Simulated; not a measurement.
# Sr2GaTaO6, a composed functional: a self-consistent calculation at fixed positions

Program: an electronic-structure code (development build), plane waves with its own PAW datasets. The cell is strained, with displaced atoms. It was generated, and needn't be a real material.

## Input

Lengths are in Å, energies in eV and positions fractional. Keys for the starting density, mixing and convergence are left out.

```yaml
crystal:
  lattice:
    - [-0.001493, 5.624845, 0.001636]
    - [5.630781, -0.001493, 0.00187]
    - [2.81332, 2.810517, -3.985919]
  atoms:
    - { symbol: Sr, position: [0.742225, 0.241008, 0.494797] }
    - { symbol: Sr, position: [0.223928, 0.775789, 0.48785] }
    - { symbol: Ga, position: [0.03785, 0.039866, 0.975713] }
    - { symbol: Ta, position: [0.49706, 0.504709, 0.992194] }
    - { symbol: O, position: [0.235135, 0.260754, 0.497337] }
    - { symbol: O, position: [0.701835, 0.758807, 0.507264] }
    - { symbol: O, position: [0.286519, 0.263026, 0.949232] }
    - { symbol: O, position: [0.268748, 0.791139, 0.987599] }
    - { symbol: O, position: [0.8018, 0.762487, 0.962502] }
    - { symbol: O, position: [0.720026, 0.227364, 0.029058] }
kpoints:
  mp_grid: { grid: [4, 4, 5], shift: [0.5, 0.5, 0.5] }
magnetization:
  spin_polarized: false
scf:
  occupations: { method: fermi_dirac }
  lower_state_search: "off"
hamiltonian:
  pseudopotentials: { kind: paw }
  xc: { exchange: rpbe, correlation: lda }
basis:
  ecutwfc: 420
```

## Result

- Free energy: -24514.2743 eV per cell, -2451.4274 eV per atom (its zero depends on the PAW datasets)
- Energy extrapolated to zero smearing: -24514.2743 eV per cell
- Valence electrons: 82
- k-points at the start of the run: 40
- Spin: not polarised

Electrons near each atom are the smooth valence density's integral over a sphere (radii in Å: Sr 1.40, Ga 1.40, Ta 1.40, O 0.95). The spheres may overlap, only waves up to 11 Å⁻¹ are summed, and the values aren't ionic charges.

| Atom | Electrons |
|---|---|
| Sr 1 | 8.06 |
| Sr 2 | 8.07 |
| Ga 3 | 13.07 |
| Ta 4 | 11.73 |
| O 5 | 5.81 |
| O 6 | 5.79 |
| O 7 | 5.89 |
| O 8 | 5.81 |
| O 9 | 5.74 |
| O 10 | 5.79 |

Long-wave Fourier components of the smooth valence density, as its integral over the cell times exp(-iG·r), in electrons:

| h k l | d, Å | Re | Im |
|---|---|---|---|
| 0 1 0 | 4.601 | 4.77 | -2.47 |
| 0 1 1 | 4.598 | 1.19 | -1.13 |
| 1 0 0 | 4.598 | -0.31 | -2.96 |
| 1 0 1 | 4.595 | 1.94 | -1.47 |
| 0 0 1 | 3.988 | 16.1 | 3.77 |
| 1 -1 0 | 3.981 | 16.4 | -1.77 |
| 1 1 1 | 3.978 | 15.8 | -3.02 |
| 1 1 0 | 2.818 | 13.6 | -2.00 |
| 1 -1 1 | 2.817 | 14.3 | 2.02 |
| 1 -1 -1 | 2.817 | 13.8 | -8.05 |
| 0 2 1 | 2.815 | 14.2 | -4.28 |
| 1 1 2 | 2.815 | 14.4 | -3.47 |
| 2 0 1 | 2.812 | 13.4 | 5.48 |
| 0 1 -1 | 2.405 | 4.12 | -2.60 |

This state isn't known to be the ground state.
